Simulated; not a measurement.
# Gd3S3Br3, PBE: a self-consistent calculation at fixed positions

Program: an electronic-structure code (development build), plane waves with its own PAW datasets. The cell is a known structure type with other elements put in, at an estimated volume. It was generated, and needn't be a real material.

## Input

Lengths are in Å, energies in eV and positions fractional. Keys for the starting density, mixing and convergence are left out.

```yaml
crystal:
  lattice:
    - [5.10180858, 8.83658714, 0.0]
    - [-5.10180858, 8.83658714, 0.0]
    - [0.0, 0.0, 3.97139989]
  atoms:
    - { symbol: Gd, position: [0.814, 0.365, 0.5], spin: 7.0 }
    - { symbol: Gd, position: [0.365, 0.821, 0.5], spin: 7.0 }
    - { symbol: Gd, position: [0.821, 0.814, 0.5], spin: 7.0 }
    - { symbol: S, position: [0.184, 0.184, 0.5] }
    - { symbol: S, position: [0.184, 0.632, 0.5] }
    - { symbol: S, position: [0.632, 0.184, 0.5] }
    - { symbol: Br, position: [0.517, 0.981, 0.0] }
    - { symbol: Br, position: [0.981, 0.502, 0.0] }
    - { symbol: Br, position: [0.502, 0.517, 0.0] }
kpoints:
  mp_grid: { grid: [2, 2, 5], shift: [0.0, 0.0, 0.0] }
magnetization:
  spin_polarized: true
scf:
  occupations: { method: fermi_dirac, width: 0.0514 }
hamiltonian:
  pseudopotentials: { kind: paw }
  xc: pbe
basis:
  ecutwfc: 420
```

## Result

- Free energy: -39057.1858 eV per cell, -4339.6873 eV per atom (its zero depends on the PAW datasets)
- Energy extrapolated to zero smearing: -39057.1106 eV per cell
- Valence electrons: 93
- k-points at the start of the run: 6
- Spin: collinear
- Total spin moment of the cell: about 19.7 μB

Electrons near each atom are the smooth valence density's integral over a sphere (radii in Å: Gd 1.40, S 1.32, Br 1.40). The spheres may overlap, only waves up to 11 Å⁻¹ are summed, and the values aren't ionic charges. The spin moments are the program's own, from other spheres that don't overlap.

| Atom | Electrons | Spin moment, μB |
|---|---|---|
| Gd 1 | 15.49 | 6.87 |
| Gd 2 | 15.49 | 6.87 |
| Gd 3 | 15.49 | 6.87 |
| S 4 | 4.97 | -0.46 |
| S 5 | 4.97 | -0.46 |
| S 6 | 4.97 | -0.46 |
| Br 7 | 5.95 | -0.04 |
| Br 8 | 5.95 | -0.04 |
| Br 9 | 5.95 | -0.04 |

Long-wave Fourier components of the smooth valence density, as its integral over the cell times exp(-iG·r), in electrons:

| h k l | d, Å | Re | Im |
|---|---|---|---|
| 0 1 0 | 8.837 | -2.96 | 12.9 |
| 1 0 0 | 8.837 | -2.96 | 12.9 |
| 1 1 0 | 8.837 | -2.96 | -12.9 |
| 1 -1 0 | 5.102 | -22.1 | -0.26 |
| 1 2 0 | 5.102 | -22.1 | -0.26 |
| 2 1 0 | 5.102 | -22.1 | 0.26 |
| 0 2 0 | 4.418 | -11.5 | 22.7 |
| 2 0 0 | 4.418 | -11.5 | 22.7 |
| 2 2 0 | 4.418 | -11.5 | -22.7 |
| 0 0 1 | 3.971 | -36.6 | 0.00 |
| 0 1 1 | 3.622 | -6.33 | -7.93 |
| 0 1 -1 | 3.622 | -6.33 | -7.93 |
| 1 0 1 | 3.622 | -6.33 | -7.93 |
| 1 0 -1 | 3.622 | -6.33 | -7.93 |

This state isn't known to be the ground state.
